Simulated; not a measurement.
# IrCe2Ge8, a composed functional: a self-consistent calculation at fixed positions

Program: an electronic-structure code (development build), plane waves with its own PAW datasets. The cell is a known structure type with other elements put in, then strained and with its atoms displaced. It was generated, and needn't be a real material.

## Input

Lengths are in Å, energies in eV and positions fractional. Keys for the starting density, mixing and convergence are left out.

```yaml
crystal:
  lattice:
    - [4.130607, -0.019453, -0.029622]
    - [-0.019453, 4.412513, -0.064884]
    - [-0.077337, -0.169399, 11.01458]
  atoms:
    - { symbol: Ir, position: [0.012572, 0.988337, 0.501312] }
    - { symbol: Ce, position: [0.997975, 0.992962, 0.808231] }
    - { symbol: Ce, position: [0.012025, 0.976895, 0.201985] }
    - { symbol: Ge, position: [0.508039, 0.004001, 0.002205] }
    - { symbol: Ge, position: [0.000227, 0.515872, 0.997029] }
    - { symbol: Ge, position: [0.004537, 0.48614, 0.616045] }
    - { symbol: Ge, position: [0.482844, 0.01094, 0.624095] }
    - { symbol: Ge, position: [0.003267, 0.50099, 0.381715] }
    - { symbol: Ge, position: [0.505446, 0.99312, 0.377433] }
    - { symbol: Ge, position: [0.502925, 0.509411, 0.80849] }
    - { symbol: Ge, position: [0.490947, 0.493012, 0.197967] }
kpoints:
  mp_grid: { grid: [4, 4, 2], shift: [0.0, 0.5, 0.5] }
magnetization:
  spin_polarized: false
scf:
  occupations: { method: fermi_dirac }
  lower_state_search: "off"
hamiltonian:
  pseudopotentials: { kind: paw }
  xc:
    exchange: { pbe: { weight: 1.0, kappa: 0.797, mu: 0.151 } }
    correlation: lda
basis:
  ecutwfc: 420
```

## Result

- Free energy: -59436.0702 eV per cell, -5403.2791 eV per atom (its zero depends on the PAW datasets)
- Energy extrapolated to zero smearing: -59435.9370 eV per cell
- Valence electrons: 153
- k-points at the start of the run: 16
- Spin: not polarised

Electrons near each atom are the smooth valence density's integral over a sphere (radii in Å: Ir 1.40, Ce 1.40, Ge 1.40). The spheres may overlap, only waves up to 11 Å⁻¹ are summed, and the values aren't ionic charges.

| Atom | Electrons |
|---|---|
| Ir 1 | 16.49 |
| Ce 2 | 9.55 |
| Ce 3 | 9.56 |
| Ge 4 | 12.93 |
| Ge 5 | 12.89 |
| Ge 6 | 13.13 |
| Ge 7 | 13.25 |
| Ge 8 | 13.14 |
| Ge 9 | 13.25 |
| Ge 10 | 12.94 |
| Ge 11 | 12.94 |

Long-wave Fourier components of the smooth valence density, as its integral over the cell times exp(-iG·r), in electrons:

| h k l | d, Å | Re | Im |
|---|---|---|---|
| 0 0 1 | 11.010 | -12.1 | -0.27 |
| 0 0 2 | 5.505 | 9.10 | 1.57 |
| 0 1 0 | 4.411 | 5.15 | 2.23 |
| 0 1 -1 | 4.138 | -16.2 | 1.26 |
| 1 0 0 | 4.130 | 4.28 | -2.71 |
| 0 1 1 | 4.053 | -13.9 | 1.29 |
| 1 0 -1 | 3.885 | -15.8 | 1.91 |
| 1 0 1 | 3.849 | -16.1 | 2.54 |
| 0 0 3 | 3.670 | 8.23 | 2.66 |
| 0 1 -2 | 3.494 | 19.5 | 1.47 |
| 0 1 2 | 3.393 | 14.4 | -0.40 |
| 1 0 -2 | 3.327 | 22.2 | -0.19 |
| 1 0 2 | 3.281 | 17.6 | 0.56 |
| 1 -1 0 | 3.029 | -19.6 | -2.62 |

This state isn't known to be the ground state.
